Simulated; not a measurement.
# Ce2Os4, PBE: a self-consistent calculation at fixed positions

Program: an electronic-structure code (development build), plane waves with its own PAW datasets. The cell is strained, with displaced atoms. It was generated, and needn't be a real material.

## Input

Lengths are in Å, energies in eV and positions fractional. Keys for the starting density, mixing and convergence are left out.

```yaml
crystal:
  lattice:
    - [0.054499, 3.813818, 3.745257]
    - [3.946882, 0.011214, 3.788543]
    - [4.015918, 3.926139, -0.057822]
  atoms:
    - { symbol: Ce, position: [0.01436, 0.990404, 0.014533] }
    - { symbol: Ce, position: [0.223247, 0.240598, 0.289397] }
    - { symbol: Os, position: [0.610095, 0.592546, 0.665512] }
    - { symbol: Os, position: [0.143336, 0.634561, 0.598925] }
    - { symbol: Os, position: [0.60414, 0.639805, 0.126756] }
    - { symbol: Os, position: [0.6234, 0.099701, 0.620479] }
kpoints:
  mp_grid: { grid: [4, 4, 4], shift: [0.5, 0.5, 0.5] }
magnetization:
  spin_polarized: false
scf:
  occupations: { method: fermi_dirac }
  lower_state_search: "off"
hamiltonian:
  pseudopotentials: { kind: paw }
  xc: pbe
basis:
  ecutwfc: 420
```

## Result

- Free energy: -58690.3020 eV per cell, -9781.7170 eV per atom (its zero depends on the PAW datasets)
- Energy extrapolated to zero smearing: -58690.1522 eV per cell
- Valence electrons: 88
- k-points at the start of the run: 32
- Spin: not polarised

Electrons near each atom are the smooth valence density's integral over a sphere (radii in Å: Ce 1.40, Os 1.40). The spheres may overlap, only waves up to 11 Å⁻¹ are summed, and the values aren't ionic charges.

| Atom | Electrons |
|---|---|
| Ce 1 | 9.46 |
| Ce 2 | 9.46 |
| Os 3 | 14.87 |
| Os 4 | 14.94 |
| Os 5 | 14.88 |
| Os 6 | 14.89 |

Long-wave Fourier components of the smooth valence density, as the integral over the cell of the density times exp(-iG·r), in electrons:

| h k l | d, Å | Re | Im |
|---|---|---|---|
| 0 0 1 | 4.560 | -10.9 | 9.35 |
| 1 1 1 | 4.468 | -8.01 | -12.0 |
| 0 1 0 | 4.456 | -8.23 | 11.0 |
| 1 0 0 | 4.387 | -11.5 | 6.10 |
| 0 1 1 | 3.953 | -0.22 | 0.87 |
| 1 0 1 | 3.862 | -3.37 | -0.61 |
| 1 1 0 | 3.795 | 3.93 | -1.49 |
| 1 1 2 | 2.807 | 7.54 | 2.88 |
| 0 1 -1 | 2.743 | 6.34 | 3.13 |
| 1 0 -1 | 2.742 | 7.09 | 5.34 |
| 1 2 1 | 2.733 | 8.20 | -6.12 |
| 1 -1 0 | 2.720 | 7.16 | 2.46 |
| 2 1 1 | 2.672 | 6.83 | 2.60 |
| 0 1 2 | 2.398 | 15.2 | 9.88 |

This state isn't known to be the ground state. Spin polarisation was switched off, and a magnetic state may lie much lower.
